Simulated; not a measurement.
# BaIn3Al2S7Se, r2SCAN: a self-consistent calculation at fixed positions

Program: an electronic-structure code (development build), plane waves with its own PAW datasets. The cell is a crystal's, with a point defect. It was generated, and needn't be a real material.

## Input

Lengths are in Å, energies in eV and positions fractional. Keys for the starting density, mixing and convergence are left out.

```yaml
crystal:
  lattice:
    - [3.708804, 6.575634, -0.019441]
    - [-4.001489, 6.744616, -0.117929]
    - [0.079313, -0.063869, 6.122562]
  atoms:
    - { symbol: Ba, position: [0.996717, 0.006986, 0.508956] }
    - { symbol: In, position: [0.498166, 0.509663, 0.999449] }
    - { symbol: In, position: [0.99903, 0.50486, 0.996996] }
    - { symbol: In, position: [0.500564, 0.997949, 0.995688] }
    - { symbol: Al, position: [0.662328, 0.665853, 0.595304] }
    - { symbol: Al, position: [0.33022, 0.339746, 0.396997] }
    - { symbol: S, position: [0.671601, 0.666054, 0.232684] }
    - { symbol: S, position: [0.334348, 0.332386, 0.766946] }
    - { symbol: S, position: [0.813971, 0.35989, 0.764794] }
    - { symbol: S, position: [0.818752, 0.824828, 0.760376] }
    - { symbol: S, position: [0.364276, 0.820085, 0.761764] }
    - { symbol: S, position: [0.174716, 0.642457, 0.233432] }
    - { symbol: S, position: [0.642747, 0.180807, 0.236488] }
    - { symbol: Se, position: [0.184497, 0.176847, 0.240539] }
kpoints:
  mp_grid: { grid: [3, 3, 3], shift: [0.0, 0.0, 0.5] }
magnetization:
  spin_polarized: false
scf:
  occupations: { method: methfessel_paxton, width: 0.0528 }
  lower_state_search: "off"
hamiltonian:
  pseudopotentials: { kind: paw }
  xc: r2scan
basis:
  ecutwfc: 500
```

## Result

- Free energy: -35713.5165 eV per cell, -2550.9655 eV per atom (its zero depends on the PAW datasets)
- Energy extrapolated to zero smearing: -35713.5156 eV per cell
- Valence electrons: 113
- k-points at the start of the run: 14
- Spin: not polarised

Electrons near each atom are the smooth valence density's integral over a sphere (radii in Å: Ba 1.40, In 1.40, Al 1.40, S 1.32, Se 1.40). The spheres may overlap, only waves up to 11 Å⁻¹ are summed, and the values aren't ionic charges.

| Atom | Electrons |
|---|---|
| Ba 1 | 7.50 |
| In 2 | 11.47 |
| In 3 | 11.50 |
| In 4 | 11.52 |
| Al 5 | 2.49 |
| Al 6 | 2.53 |
| S 7 | 5.50 |
| S 8 | 5.46 |
| S 9 | 5.49 |
| S 10 | 5.48 |
| S 11 | 5.56 |
| S 12 | 5.49 |
| S 13 | 5.48 |
| Se 14 | 15.36 |

Long-wave Fourier components of the smooth valence density, as its integral over the cell times exp(-iG·r), in electrons:

| h k l | d, Å | Re | Im |
|---|---|---|---|
| 0 1 0 | 6.796 | -4.10 | -7.76 |
| 1 1 0 | 6.654 | -14.6 | -7.65 |
| 1 0 0 | 6.545 | -4.86 | -8.28 |
| 0 0 1 | 6.120 | 26.6 | -8.58 |
| 0 1 -1 | 4.623 | -4.05 | 4.36 |
| 1 1 -1 | 4.550 | -11.2 | -6.49 |
| 1 0 1 | 4.496 | -25.9 | -4.47 |
| 0 1 1 | 4.477 | -25.7 | -2.81 |
| 1 1 1 | 4.461 | -19.2 | 5.54 |
| 1 0 -1 | 4.445 | -3.45 | 3.30 |
| 1 2 0 | 3.919 | -10.2 | 1.77 |
| 1 -1 0 | 3.851 | 7.11 | 0.07 |
| 2 1 0 | 3.774 | -10.2 | 3.86 |
| 0 2 0 | 3.398 | 10.5 | -8.39 |

This state isn't known to be the ground state.
